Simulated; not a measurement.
# C2PtRb2, PBE with spin-orbit coupling: a self-consistent calculation at fixed positions

Program: an electronic-structure code (development build), plane waves with its own PAW datasets. The cell is a slab in vacuum. It was generated, and needn't be a real material.

## Input

Lengths are in Å, energies in eV and positions fractional. Keys for the starting density, mixing and convergence are left out.

```yaml
crystal:
  lattice:
    - [5.444409, 0.0, 0.0]
    - [-2.720026, 4.778329, 0.0]
    - [0.0, 0.0, 12.818149]
  atoms:
    - { symbol: C, position: [0.02284, 0.995742, 0.357909] }
    - { symbol: C, position: [0.966535, 0.002533, 0.042739] }
    - { symbol: Pt, position: [0.978386, 0.011076, 0.189812] }
    - { symbol: Rb, position: [0.313799, 0.649877, 0.327866] }
    - { symbol: Rb, position: [0.661651, 0.333755, 0.084333] }
kpoints:
  mp_grid: { grid: [4, 4, 1], shift: [0.0, 0.0, 0.0] }
magnetization:
  noncollinear: true
  spin_orbit: true
scf:
  occupations: { method: fermi_dirac }
hamiltonian:
  pseudopotentials: { kind: paw_fr }
  xc: pbe
basis:
  ecutwfc: 420
```

## Result

- Free energy: -19587.7931 eV per cell, -3917.5586 eV per atom (its zero depends on the PAW datasets)
- Energy extrapolated to zero smearing: -19587.6679 eV per cell
- Valence electrons: 44
- k-points at the start of the run: 10
- Spin: spinor wavefunctions, with every site's spin moment under 0.01 μB

Electrons near each atom are the smooth valence density's integral over a sphere (radii in Å: C 1.06, Pt 1.40, Rb 1.40). The spheres may overlap, only waves up to 11 Å⁻¹ are summed, and the values aren't ionic charges.

| Atom | Electrons |
|---|---|
| C 1 | 3.19 |
| C 2 | 3.45 |
| Pt 3 | 17.07 |
| Rb 4 | 7.45 |
| Rb 5 | 7.46 |

Long-wave Fourier components of the smooth valence density, as its integral over the cell times exp(-iG·r), in electrons:

| h k l | d, Å | Re | Im |
|---|---|---|---|
| 0 0 1 | 12.818 | 11.1 | -32.1 |
| 0 0 2 | 6.409 | -9.89 | -9.63 |
| 0 1 0 | 4.778 | 14.3 | -1.34 |
| 1 0 0 | 4.731 | 15.1 | 1.74 |
| 1 -1 0 | 4.730 | 14.5 | 2.99 |
| 0 1 1 | 4.477 | 6.12 | -19.0 |
| 0 1 -1 | 4.477 | 4.53 | 4.47 |
| 1 0 1 | 4.439 | 3.84 | -3.89 |
| 1 0 -1 | 4.439 | 5.24 | 21.1 |
| 1 -1 1 | 4.437 | 9.44 | -16.8 |
| 1 -1 -1 | 4.437 | 0.83 | 7.00 |
| 0 0 3 | 4.273 | -2.01 | -2.98 |
| 0 1 2 | 3.831 | -15.5 | -11.9 |
| 0 1 -2 | 3.831 | 1.36 | 3.69 |

A later search on this cell and these settings reached a state 56 meV per atom lower, so the state above isn't the ground state.
